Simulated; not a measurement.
# SnLi8O6, r2SCAN: a self-consistent calculation at fixed positions

Program: an electronic-structure code (development build), plane waves with its own PAW datasets. The cell is a slab in vacuum. It was generated, and needn't be a real material.

## Input

Lengths are in Å, energies in eV and positions fractional. Keys for the starting density, mixing and convergence are left out.

```yaml
crystal:
  lattice:
    - [5.959352, 0.0, 0.0]
    - [-2.369885, 4.567473, 0.0]
    - [0.0, 0.0, 21.27427258]
  atoms:
    - { symbol: Sn, position: [0.729956, 0.377042, 0.60045638] }
    - { symbol: Li, position: [0.314676, 0.470199, 0.4050538] }
    - { symbol: Li, position: [0.217484, 0.929096, 0.47645763] }
    - { symbol: Li, position: [0.122584, 0.401579, 0.55179593] }
    - { symbol: Li, position: [0.428646, 0.887555, 0.57519187] }
    - { symbol: Li, position: [0.524283, 0.424735, 0.50351349] }
    - { symbol: Li, position: [0.628049, 0.96084, 0.4302236] }
    - { symbol: Li, position: [0.903971, 0.444453, 0.45206454] }
    - { symbol: Li, position: [0.825834, 0.915523, 0.52760816] }
    - { symbol: O, position: [0.04824, 0.687924, 0.54923979] }
    - { symbol: O, position: [0.13918, 0.205106, 0.46505848] }
    - { symbol: O, position: [0.233725, 0.777065, 0.39954363] }
    - { symbol: O, position: [0.689207, 0.671627, 0.43007001] }
    - { symbol: O, position: [0.598405, 0.139937, 0.51386138] }
    - { symbol: O, position: [0.502277, 0.574933, 0.58222283] }
kpoints:
  mp_grid: { grid: [4, 4, 1], shift: [0.5, 0.0, 0.0] }
magnetization:
  spin_polarized: false
scf:
  occupations: { method: fermi_dirac }
  lower_state_search: "off"
hamiltonian:
  pseudopotentials: { kind: paw }
  xc: r2scan
efield:
  axis: 3
  dipole_correction: true
  amplitude: 0.273
basis:
  ecutwfc: 500
```

## Result

- Free energy: -11095.5088 eV per cell, -739.7006 eV per atom (its zero depends on the PAW datasets)
- Energy extrapolated to zero smearing: -11095.3490 eV per cell
- Valence electrons: 74
- k-points at the start of the run: 8
- Spin: not polarised

Electrons near each atom are the smooth valence density's integral over a sphere (radii in Å: Sn 1.40, Li 1.40, O 0.95). The spheres may overlap, only waves up to 11 Å⁻¹ are summed, and the values aren't ionic charges.

| Atom | Electrons |
|---|---|
| Sn 1 | 12.41 |
| Li 2 | 3.72 |
| Li 3 | 4.46 |
| Li 4 | 3.78 |
| Li 5 | 3.98 |
| Li 6 | 4.45 |
| Li 7 | 3.76 |
| Li 8 | 2.89 |
| Li 9 | 2.97 |
| O 10 | 5.71 |
| O 11 | 5.60 |
| O 12 | 5.46 |
| O 13 | 5.54 |
| O 14 | 5.76 |
| O 15 | 5.69 |

Long-wave Fourier components of the smooth valence density, as the integral over the cell of the density times exp(-iG·r), in electrons:

| h k l | d, Å | Re | Im |
|---|---|---|---|
| 0 0 1 | 21.274 | -66.2 | 4.59 |
| 0 0 2 | 10.637 | 45.9 | -7.18 |
| 0 0 3 | 7.091 | -20.4 | 6.89 |
| 0 0 4 | 5.319 | -1.87 | -4.35 |
| 1 0 0 | 5.290 | -6.10 | 6.41 |
| 1 0 1 | 5.133 | -3.31 | -7.67 |
| 1 0 -1 | 5.133 | 13.2 | -2.85 |
| 1 0 2 | 4.736 | 10.7 | 6.27 |
| 1 0 -2 | 4.736 | -14.5 | -1.52 |
| 1 -1 0 | 4.686 | -6.58 | -7.92 |
| 1 -1 1 | 4.576 | 9.75 | 3.17 |
| 1 -1 -1 | 4.576 | 0.44 | 10.2 |
| 0 1 0 | 4.567 | -11.5 | 1.67 |
| 0 1 1 | 4.466 | 14.7 | -6.94 |

This state isn't known to be the ground state.
